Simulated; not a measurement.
# Ba3Mo3P6O24, PBE: a self-consistent calculation at fixed positions

Program: an electronic-structure code (development build), plane waves with its own PAW datasets. The cell is a slab in vacuum. It was generated, and needn't be a real material.

## Input

Lengths are in Å, energies in eV and positions fractional. Keys for the starting density, mixing and convergence are left out.

```yaml
crystal:
  lattice:
    - [7.968562, 0.0, 0.0]
    - [-0.297058, -9.045533, 0.0]
    - [0.0, 0.0, 15.092561]
  atoms:
    - { symbol: Ba, position: [0.004939, 0.747499, 0.080592] }
    - { symbol: Ba, position: [0.021694, 0.272804, 0.238252] }
    - { symbol: Ba, position: [0.030885, 0.770268, 0.401183] }
    - { symbol: Mo, position: [0.520908, 0.766539, 0.083859] }
    - { symbol: Mo, position: [0.531566, 0.268229, 0.248642] }
    - { symbol: Mo, position: [0.525044, 0.791447, 0.39987] }
    - { symbol: P, position: [0.717291, 0.442789, 0.061598] }
    - { symbol: P, position: [0.718823, 0.942057, 0.213811] }
    - { symbol: P, position: [0.746896, 0.477274, 0.392254] }
    - { symbol: P, position: [0.3023, 0.07802, 0.107972] }
    - { symbol: P, position: [0.304746, 0.581881, 0.270697] }
    - { symbol: P, position: [0.319455, 0.106271, 0.415751] }
    - { symbol: O, position: [0.69284, 0.590817, 0.047269] }
    - { symbol: O, position: [0.697652, 0.116679, 0.216587] }
    - { symbol: O, position: [0.725452, 0.642991, 0.369829] }
    - { symbol: O, position: [0.307005, 0.649332, 0.02416] }
    - { symbol: O, position: [0.341633, 0.142309, 0.190396] }
    - { symbol: O, position: [0.322182, 0.647702, 0.350197] }
    - { symbol: O, position: [0.310165, 0.897514, 0.118492] }
    - { symbol: O, position: [0.326938, 0.417415, 0.276055] }
    - { symbol: O, position: [0.332088, 0.940919, 0.435051] }
    - { symbol: O, position: [0.680134, 0.86905, 0.127736] }
    - { symbol: O, position: [0.714654, 0.405262, 0.298804] }
    - { symbol: O, position: [0.729754, 0.919443, 0.45963] }
    - { symbol: O, position: [0.573722, 0.373837, 0.129725] }
    - { symbol: O, position: [0.575386, 0.869102, 0.295633] }
    - { symbol: O, position: [0.602346, 0.405661, 0.452706] }
    - { symbol: O, position: [0.443576, 0.139967, 0.035761] }
    - { symbol: O, position: [0.45065, 0.636856, 0.203214] }
    - { symbol: O, position: [0.477157, 0.135702, 0.365844] }
    - { symbol: O, position: [0.877862, 0.412888, 0.089662] }
    - { symbol: O, position: [0.897208, 0.93498, 0.252482] }
    - { symbol: O, position: [0.933773, 0.460479, 0.413304] }
    - { symbol: O, position: [0.119356, 0.098166, 0.071138] }
    - { symbol: O, position: [0.136053, 0.622687, 0.24127] }
    - { symbol: O, position: [0.146152, 0.125966, 0.386224] }
kpoints:
  mp_grid: { grid: [3, 2, 1], shift: [0.0, 0.0, 0.0] }
magnetization:
  spin_polarized: false
scf:
  occupations: { method: methfessel_paxton, width: 0.0383 }
  lower_state_search: "off"
hamiltonian:
  pseudopotentials: { kind: paw }
  xc: pbe
basis:
  ecutwfc: 420
```

## Result

- Free energy: -50868.8341 eV per cell, -1413.0232 eV per atom (its zero depends on the PAW datasets)
- Energy extrapolated to zero smearing: -50868.8311 eV per cell
- Valence electrons: 246
- k-points at the start of the run: 4
- Spin: not polarised

Electrons near each atom are the smooth valence density's integral over a sphere (radii in Å: Ba 1.40, Mo 1.40, P 1.39, O 0.95). The spheres may overlap, only waves up to 11 Å⁻¹ are summed, and the values aren't ionic charges.

| Atom | Electrons |
|---|---|
| Ba 1 | 7.29 |
| Ba 2 | 7.29 |
| Ba 3 | 7.31 |
| Mo 4 | 13.10 |
| Mo 5 | 12.64 |
| Mo 6 | 12.80 |
| P 7 | 9.58 |
| P 8 | 8.73 |
| P 9 | 9.33 |
| P 10 | 9.39 |
| P 11 | 11.14 |
| P 12 | 8.95 |
| O 13 | 6.06 |
| O 14 | 5.86 |
| O 15 | 5.88 |
| O 16 | 5.41 |
| O 17 | 6.07 |
| O 18 | 6.16 |
| O 19 | 5.78 |
| O 20 | 5.93 |
| O 21 | 5.89 |
| O 22 | 6.20 |
| O 23 | 5.87 |
| O 24 | 5.38 |
| O 25 | 5.73 |
| O 26 | 5.80 |
| O 27 | 5.72 |
| O 28 | 5.64 |
| O 29 | 5.78 |
| O 30 | 5.89 |
| O 31 | 6.01 |
| O 32 | 5.81 |
| O 33 | 5.82 |
| O 34 | 5.76 |
| O 35 | 5.94 |
| O 36 | 5.88 |

Long-wave Fourier components of the smooth valence density, as its integral over the cell times exp(-iG·r), in electrons:

| h k l | d, Å | Re | Im |
|---|---|---|---|
| 0 0 1 | 15.093 | 6.11 | -162 |
| 0 1 0 | 9.046 | 1.74 | 19.0 |
| 1 0 0 | 7.964 | -49.7 | 6.76 |
| 0 1 1 | 7.759 | 1.25 | -0.08 |
| 0 1 -1 | 7.759 | -5.35 | 0.35 |
| 0 0 2 | 7.546 | -8.90 | 2.46 |
| 1 0 1 | 7.044 | 0.79 | 27.8 |
| 1 0 -1 | 7.044 | -6.81 | -37.8 |
| 1 -1 0 | 6.077 | -4.77 | -12.1 |
| 1 1 0 | 5.883 | -8.21 | -20.8 |
| 0 1 2 | 5.795 | -0.58 | 18.1 |
| 0 1 -2 | 5.795 | 8.75 | 31.3 |
| 1 -1 1 | 5.637 | -0.24 | 2.40 |
| 1 -1 -1 | 5.637 | 2.20 | -3.36 |

This state isn't known to be the ground state.
